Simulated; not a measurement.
# Te10Ti4, r2SCAN +U: a self-consistent calculation at fixed positions

Program: an electronic-structure code (development build), plane waves with its own PAW datasets. The cell is a known structure type with other elements put in, then strained and with its atoms displaced. It was generated, and needn't be a real material.

## Input

Lengths are in Å, energies in eV and positions fractional. Keys for the starting density, mixing and convergence are left out.

```yaml
crystal:
  lattice:
    - [10.46985, -0.028139, -0.040234]
    - [-0.028139, 10.578389, -0.013943]
    - [-0.012057, -0.004178, 3.154397]
  atoms:
    - { symbol: Te, position: [0.002294, 0.504198, 0.079306] }
    - { symbol: Te, position: [0.508298, 0.975589, 0.056027] }
    - { symbol: Ti, position: [0.181626, 0.688249, 0.498188] }
    - { symbol: Ti, position: [0.31702, 0.192341, 0.536453] }
    - { symbol: Ti, position: [0.842586, 0.324162, 0.422029] }
    - { symbol: Ti, position: [0.699797, 0.789542, 0.502714] }
    - { symbol: Te, position: [0.05191, 0.222638, 0.012728] }
    - { symbol: Te, position: [0.772728, 0.074606, 0.932311] }
    - { symbol: Te, position: [0.946898, 0.790347, 0.087648] }
    - { symbol: Te, position: [0.194822, 0.923325, 0.003367] }
    - { symbol: Te, position: [0.556778, 0.291738, 0.032347] }
    - { symbol: Te, position: [0.283101, 0.45235, 0.009596] }
    - { symbol: Te, position: [0.387623, 0.716369, 0.086599] }
    - { symbol: Te, position: [0.738282, 0.560729, 0.018641] }
kpoints:
  mp_grid: { grid: [2, 2, 6], shift: [0.0, 0.5, 0.5] }
magnetization:
  spin_polarized: false
scf:
  occupations: { method: fermi_dirac, width: 0.1383 }
  lower_state_search: "off"
hamiltonian:
  pseudopotentials: { kind: paw }
  xc: r2scan
  hubbard:
    projectors: all-electron-ortho-atomic
    sites: [{ species: Ti, l: d, u_eff: 4.66 }]
basis:
  ecutwfc: 500
```

## Result

- Free energy: -79947.3796 eV per cell, -5710.5271 eV per atom (its zero depends on the PAW datasets)
- Energy extrapolated to zero smearing: -79947.1434 eV per cell
- Valence electrons: 208
- k-points at the start of the run: 12
- Spin: not polarised

Electrons near each atom are the smooth valence density's integral over a sphere (radii in Å: Te 1.40, Ti 1.40). The spheres may overlap, only waves up to 11 Å⁻¹ are summed, and the values aren't ionic charges.

| Atom | Electrons |
|---|---|
| Te 1 | 14.27 |
| Te 2 | 14.11 |
| Ti 3 | 10.87 |
| Ti 4 | 10.41 |
| Ti 5 | 10.66 |
| Ti 6 | 10.53 |
| Te 7 | 14.19 |
| Te 8 | 14.10 |
| Te 9 | 14.20 |
| Te 10 | 14.17 |
| Te 11 | 14.11 |
| Te 12 | 14.16 |
| Te 13 | 14.30 |
| Te 14 | 14.23 |

Eigenvalues of the Hubbard occupation matrices (for one spin):

- Ti 3 3d: 0.10 0.12 0.16 0.25 0.83
- Ti 4 3d: 0.06 0.08 0.09 0.15 0.93
- Ti 5 3d: 0.08 0.09 0.11 0.23 0.89
- Ti 6 3d: 0.07 0.09 0.10 0.17 0.91

Long-wave Fourier components of the smooth valence density, as its integral over the cell times exp(-iG·r), in electrons:

| h k l | d, Å | Re | Im |
|---|---|---|---|
| 0 1 0 | 10.578 | -5.10 | 4.77 |
| 1 0 0 | 10.470 | 8.85 | -3.24 |
| 1 -1 0 | 7.461 | -19.8 | -0.25 |
| 1 1 0 | 7.421 | -7.68 | 3.38 |
| 0 2 0 | 5.289 | -14.9 | 4.11 |
| 2 0 0 | 5.235 | -13.5 | 4.58 |
| 1 -2 0 | 4.731 | -5.79 | 4.75 |
| 1 2 0 | 4.711 | 2.04 | 2.96 |
| 2 -1 0 | 4.702 | 5.33 | 1.67 |
| 2 1 0 | 4.682 | 3.16 | -17.4 |
| 2 -2 0 | 3.731 | -17.7 | -17.5 |
| 2 2 0 | 3.711 | -10.9 | 7.61 |
| 0 3 0 | 3.526 | -4.89 | 3.40 |
| 3 0 0 | 3.490 | 5.48 | -2.93 |

This state isn't known to be the ground state.
